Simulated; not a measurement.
# Lu2Sr2Ni2Se6, PBE: a self-consistent calculation at fixed positions

Program: an electronic-structure code (development build), plane waves with its own PAW datasets. The cell is a known structure type with other elements put in, then strained and with its atoms displaced. It was generated, and needn't be a real material.

## Input

Lengths are in Å, energies in eV and positions fractional. Keys for the starting density, mixing and convergence are left out.

```yaml
crystal:
  lattice:
    - [3.939661, 0.034703, 0.018323]
    - [1.912376, -6.695505, 0.147795]
    - [-0.046946, 0.21454, -10.321125]
  atoms:
    - { symbol: Lu, position: [0.999431, 0.9938, 0.004136] }
    - { symbol: Lu, position: [0.992736, 0.001933, 0.501282] }
    - { symbol: Sr, position: [0.761668, 0.5048, 0.754593] }
    - { symbol: Sr, position: [0.246158, 0.496334, 0.249223] }
    - { symbol: Ni, position: [0.479167, 0.056328, 0.754494] }
    - { symbol: Ni, position: [0.532833, 0.941489, 0.248143] }
    - { symbol: Se, position: [0.361653, 0.269114, 0.93233] }
    - { symbol: Se, position: [0.624587, 0.728743, 0.435478] }
    - { symbol: Se, position: [0.64439, 0.732075, 0.060633] }
    - { symbol: Se, position: [0.365784, 0.266666, 0.562916] }
    - { symbol: Se, position: [0.078118, 0.851065, 0.749582] }
    - { symbol: Se, position: [0.925823, 0.154243, 0.247201] }
kpoints:
  mp_grid: { grid: [5, 3, 2], shift: [0.0, 0.0, 0.5] }
magnetization:
  spin_polarized: false
scf:
  occupations: { method: fermi_dirac }
  lower_state_search: "off"
hamiltonian:
  pseudopotentials: { kind: paw }
  xc: pbe
basis:
  ecutwfc: 420
```

## Result

- Free energy: -81064.1560 eV per cell, -6755.3463 eV per atom (its zero depends on the PAW datasets)
- Energy extrapolated to zero smearing: -81064.0101 eV per cell
- Valence electrons: 202
- k-points at the start of the run: 15
- Spin: not polarised

Electrons near each atom are the smooth valence density's integral over a sphere (radii in Å: Lu 1.40, Sr 1.40, Ni 1.38, Se 1.40). The spheres may overlap, only waves up to 11 Å⁻¹ are summed, and the values aren't ionic charges.

| Atom | Electrons |
|---|---|
| Lu 1 | 22.97 |
| Lu 2 | 22.93 |
| Sr 3 | 8.04 |
| Sr 4 | 8.04 |
| Ni 5 | 17.76 |
| Ni 6 | 17.70 |
| Se 7 | 15.19 |
| Se 8 | 15.17 |
| Se 9 | 15.21 |
| Se 10 | 15.19 |
| Se 11 | 15.26 |
| Se 12 | 15.25 |

Long-wave Fourier components of the smooth valence density, as its integral over the cell times exp(-iG·r), in electrons:

| h k l | d, Å | Re | Im |
|---|---|---|---|
| 0 0 1 | 10.314 | 1.19 | 0.05 |
| 0 1 0 | 6.708 | 70.8 | 0.56 |
| 0 1 -1 | 5.733 | -9.70 | 1.02 |
| 0 1 1 | 5.519 | 10.7 | 1.27 |
| 0 0 2 | 5.157 | 6.89 | -0.08 |
| 0 1 -2 | 4.173 | 4.40 | 3.09 |
| 0 1 2 | 4.009 | 4.46 | -0.80 |
| 1 0 0 | 3.798 | -1.10 | 1.57 |
| 1 1 0 | 3.762 | -2.88 | 1.44 |
| 1 0 1 | 3.567 | 20.1 | -0.17 |
| 1 0 -1 | 3.561 | -18.3 | 0.91 |
| 1 1 -1 | 3.558 | 18.0 | 1.37 |
| 1 1 1 | 3.510 | -21.3 | 0.20 |
| 0 0 3 | 3.438 | -3.06 | -0.51 |

This state isn't known to be the ground state.
